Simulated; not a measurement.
# Al3In2Cl2O5, a composed functional: a self-consistent calculation at fixed positions

Program: an electronic-structure code (development build), plane waves with its own PAW datasets. The cell is a known structure type with other elements put in, at an estimated volume. It was generated, and needn't be a real material.

## Input

Lengths are in Å, energies in eV and positions fractional. Keys for the starting density, mixing and convergence are left out.

```yaml
crystal:
  lattice:
    - [0.0, 3.75586, 0.0]
    - [3.75586, 0.0, 0.0]
    - [1.87793, 1.87793, -11.051942]
  atoms:
    - { symbol: Al, position: [0.5, 0.5, 0.0] }
    - { symbol: Al, position: [0.3386, 0.3386, 0.3228] }
    - { symbol: Al, position: [0.6614, 0.6614, 0.6772] }
    - { symbol: In, position: [0.0822, 0.0822, 0.8356] }
    - { symbol: In, position: [0.9178, 0.9178, 0.1644] }
    - { symbol: Cl, position: [0.2053, 0.2053, 0.5894] }
    - { symbol: Cl, position: [0.7947, 0.7947, 0.4106] }
    - { symbol: O, position: [0.594, 0.094, 0.812] }
    - { symbol: O, position: [0.094, 0.594, 0.812] }
    - { symbol: O, position: [0.406, 0.906, 0.188] }
    - { symbol: O, position: [0.906, 0.406, 0.188] }
    - { symbol: O, position: [0.0, 0.0, 0.0] }
kpoints:
  mp_grid: { grid: [5, 5, 2], shift: [0.5, 0.5, 0.5] }
magnetization:
  spin_polarized: false
scf:
  occupations: { method: fermi_dirac, width: 0.0356 }
  lower_state_search: "off"
hamiltonian:
  pseudopotentials: { kind: paw }
  xc: { exchange: b88, correlation: lyp }
basis:
  ecutwfc: 420
```

## Result

- Free energy: -17857.1620 eV per cell, -1488.0968 eV per atom (its zero depends on the PAW datasets)
- Energy extrapolated to zero smearing: -17857.1531 eV per cell
- Valence electrons: 79
- k-points at the start of the run: 15
- Spin: not polarised

Electrons near each atom are the smooth valence density's integral over a sphere (radii in Å: Al 1.40, In 1.40, Cl 1.28, O 0.95). The spheres may overlap, only waves up to 11 Å⁻¹ are summed, and the values aren't ionic charges.

| Atom | Electrons |
|---|---|
| Al 1 | 1.61 |
| Al 2 | 1.67 |
| Al 3 | 1.67 |
| In 4 | 13.29 |
| In 5 | 13.29 |
| Cl 6 | 6.26 |
| Cl 7 | 6.26 |
| O 8 | 5.86 |
| O 9 | 5.86 |
| O 10 | 5.86 |
| O 11 | 5.86 |
| O 12 | 5.94 |

Long-wave Fourier components of the smooth valence density, as its integral over the cell times exp(-iG·r), in electrons:

| h k l | d, Å | Re | Im |
|---|---|---|---|
| 0 0 1 | 11.052 | 16.6 | 0.00 |
| 0 0 2 | 5.526 | -15.9 | 0.00 |
| 0 1 0 | 3.703 | 21.1 | 0.00 |
| 0 1 1 | 3.703 | 21.1 | 0.00 |
| 1 0 0 | 3.703 | 21.1 | 0.00 |
| 1 0 1 | 3.703 | 21.1 | 0.00 |
| 0 0 3 | 3.684 | -27.6 | 0.00 |
| 0 1 2 | 3.346 | -0.25 | 0.00 |
| 0 1 -1 | 3.346 | -0.25 | 0.00 |
| 1 0 2 | 3.346 | -0.25 | 0.00 |
| 1 0 -1 | 3.346 | -0.25 | 0.00 |
| 0 1 3 | 2.862 | -2.00 | 0.00 |
| 0 1 -2 | 2.862 | -2.00 | 0.00 |
| 1 0 3 | 2.862 | -2.00 | 0.00 |

This state isn't known to be the ground state.
